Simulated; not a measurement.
# C5NOH9, PBE: a self-consistent calculation at fixed positions

Program: an electronic-structure code (development build), plane waves with its own PAW datasets. The system is an isolated atom, molecule or cluster in a periodic box.

## Input

Lengths are in Å, energies in eV and positions fractional. Keys for the starting density, mixing and convergence are left out.

```yaml
crystal:
  lattice:
    - [12.490956, 0.0, 0.0]
    - [0.0, 12.342377, 0.0]
    - [0.0, 0.0, 12.886485]
  atoms:
    - { symbol: C, position: [0.54431027, 0.462958673, 0.435430519] }
    - { symbol: "N", position: [0.529100807, 0.577779678, 0.465932055] }
    - { symbol: O, position: [0.488751304, 0.377496145, 0.490913052] }
    - { symbol: C, position: [0.485527133, 0.407162432, 0.595963804] }
    - { symbol: C, position: [0.421179227, 0.511650559, 0.607645382] }
    - { symbol: C, position: [0.421984023, 0.580604776, 0.513217792] }
    - { symbol: C, position: [0.620821069, 0.442138655, 0.366855806] }
    - { symbol: H, position: [0.518517389, 0.618365044, 0.398214598] }
    - { symbol: H, position: [0.444583045, 0.34040463, 0.634705329] }
    - { symbol: H, position: [0.563952622, 0.421310625, 0.626379444] }
    - { symbol: H, position: [0.336355541, 0.489710092, 0.62928128] }
    - { symbol: H, position: [0.447886505, 0.555142104, 0.673968335] }
    - { symbol: H, position: [0.363203335, 0.551246498, 0.462280791] }
    - { symbol: H, position: [0.395322753, 0.65959537, 0.534008852] }
    - { symbol: H, position: [0.663644459, 0.503886364, 0.326031665] }
    - { symbol: H, position: [0.63599812, 0.361653654, 0.347921875] }
kpoints:
  mp_grid: { grid: [1, 1, 1], shift: [0.0, 0.0, 0.0] }
magnetization:
  spin_polarized: false
scf:
  occupations: { method: gaussian, width: 0.0212 }
  lower_state_search: "off"
hamiltonian:
  pseudopotentials: { kind: paw }
  xc: pbe
basis:
  ecutwfc: 420
```

## Result

- Free energy: -2348.0485 eV per cell, -146.7530 eV per atom (its zero depends on the PAW datasets)
- Energy extrapolated to zero smearing: -2348.0485 eV per cell
- Valence electrons: 40
- k-points at the start of the run: 1
- Spin: not polarised

Electrons near each atom are the smooth valence density's integral over a sphere (radii in Å: C 1.06, N 1.02, O 0.95, H 0.66). The spheres may overlap, only waves up to 11 Å⁻¹ are summed, and the values aren't ionic charges.

| Atom | Electrons |
|---|---|
| C 1 | 4.74 |
| N 2 | 5.44 |
| O 3 | 5.93 |
| C 4 | 4.87 |
| C 5 | 4.74 |
| C 6 | 4.87 |
| C 7 | 4.71 |
| H 8 | 0.97 |
| H 9 | 0.89 |
| H 10 | 0.92 |
| H 11 | 0.84 |
| H 12 | 0.92 |
| H 13 | 0.95 |
| H 14 | 0.92 |
| H 15 | 0.89 |
| H 16 | 0.93 |

Long-wave Fourier components of the smooth valence density, as its integral over the cell times exp(-iG·r), in electrons:

| h k l | d, Å | Re | Im |
|---|---|---|---|
| 0 0 1 | 12.886 | -33.1 | -0.14 |
| 1 0 0 | 12.491 | -34.6 | -0.46 |
| 0 1 0 | 12.342 | -33.4 | -4.09 |
| 1 0 1 | 8.969 | 35.2 | 0.64 |
| 1 0 -1 | 8.969 | 23.0 | 1.86 |
| 0 1 1 | 8.914 | 27.5 | 3.03 |
| 0 1 -1 | 8.914 | 27.5 | 2.59 |
| 1 1 0 | 8.779 | 31.1 | 4.03 |
| 1 -1 0 | 8.779 | 26.4 | -3.56 |
| 1 1 1 | 7.256 | -31.5 | -4.22 |
| 1 1 -1 | 7.256 | -19.9 | -3.17 |
| 1 -1 1 | 7.256 | -27.2 | 3.25 |
| 1 -1 -1 | 7.256 | -17.4 | 0.51 |
| 0 0 2 | 6.443 | 17.8 | 0.32 |

This state isn't known to be the ground state.
